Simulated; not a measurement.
# RbEuI3, PBE: a self-consistent calculation at fixed positions

Program: an electronic-structure code (development build), plane waves with its own PAW datasets. The cell is a known structure type with other elements put in, then strained and with its atoms displaced. It was generated, and needn't be a real material.

## Input

Lengths are in Å, energies in eV and positions fractional. Keys for the starting density, mixing and convergence are left out.

```yaml
crystal:
  lattice:
    - [5.737495, 0.011022, -0.039851]
    - [0.011022, 6.073705, -0.037748]
    - [-0.040072, -0.037957, 5.958431]
  atoms:
    - { symbol: Rb, position: [0.012649, 0.010425, 0.000946] }
    - { symbol: Eu, position: [0.486269, 0.49344, 0.506686] }
    - { symbol: I, position: [0.48686, 0.493492, 0.980996] }
    - { symbol: I, position: [0.986749, 0.480141, 0.461764] }
    - { symbol: I, position: [0.502099, 0.010183, 0.482561] }
kpoints:
  mp_grid: { grid: [3, 3, 3], shift: [0.5, 0.0, 0.0] }
magnetization:
  spin_polarized: false
scf:
  occupations: { method: fermi_dirac }
  lower_state_search: "off"
hamiltonian:
  pseudopotentials: { kind: paw }
  xc: pbe
basis:
  ecutwfc: 420
```

## Result

- Free energy: -34572.4767 eV per cell, -6914.4953 eV per atom (its zero depends on the PAW datasets)
- Energy extrapolated to zero smearing: -34572.0089 eV per cell
- Valence electrons: 77
- k-points at the start of the run: 14
- Spin: not polarised

Electrons near each atom are the smooth valence density's integral over a sphere (radii in Å: Rb 1.40, Eu 1.40, I 1.40). The spheres may overlap, only waves up to 11 Å⁻¹ are summed, and the values aren't ionic charges.

| Atom | Electrons |
|---|---|
| Rb 1 | 7.42 |
| Eu 2 | 14.97 |
| I 3 | 15.20 |
| I 4 | 15.23 |
| I 5 | 15.18 |

Long-wave Fourier components of the smooth valence density, as its integral over the cell times exp(-iG·r), in electrons:

| h k l | d, Å | Re | Im |
|---|---|---|---|
| 0 1 0 | 6.073 | -22.0 | -4.46 |
| 0 0 1 | 5.958 | -21.6 | -2.80 |
| 1 0 0 | 5.737 | -21.7 | -1.57 |
| 0 1 -1 | 4.280 | 5.36 | 2.48 |
| 0 1 1 | 4.227 | 4.54 | 1.51 |
| 1 1 0 | 4.178 | 5.22 | 0.66 |
| 1 -1 0 | 4.163 | 5.16 | 0.87 |
| 1 0 -1 | 4.161 | 5.11 | 2.07 |
| 1 0 1 | 4.105 | 5.92 | -5.32 |
| 1 1 -1 | 3.451 | 27.9 | -4.96 |
| 1 -1 -1 | 3.414 | 27.3 | -5.62 |
| 1 -1 1 | 3.410 | 27.2 | 5.71 |
| 1 1 1 | 3.391 | 26.2 | 6.26 |
| 0 2 0 | 3.037 | 44.3 | 2.32 |

This state isn't known to be the ground state.
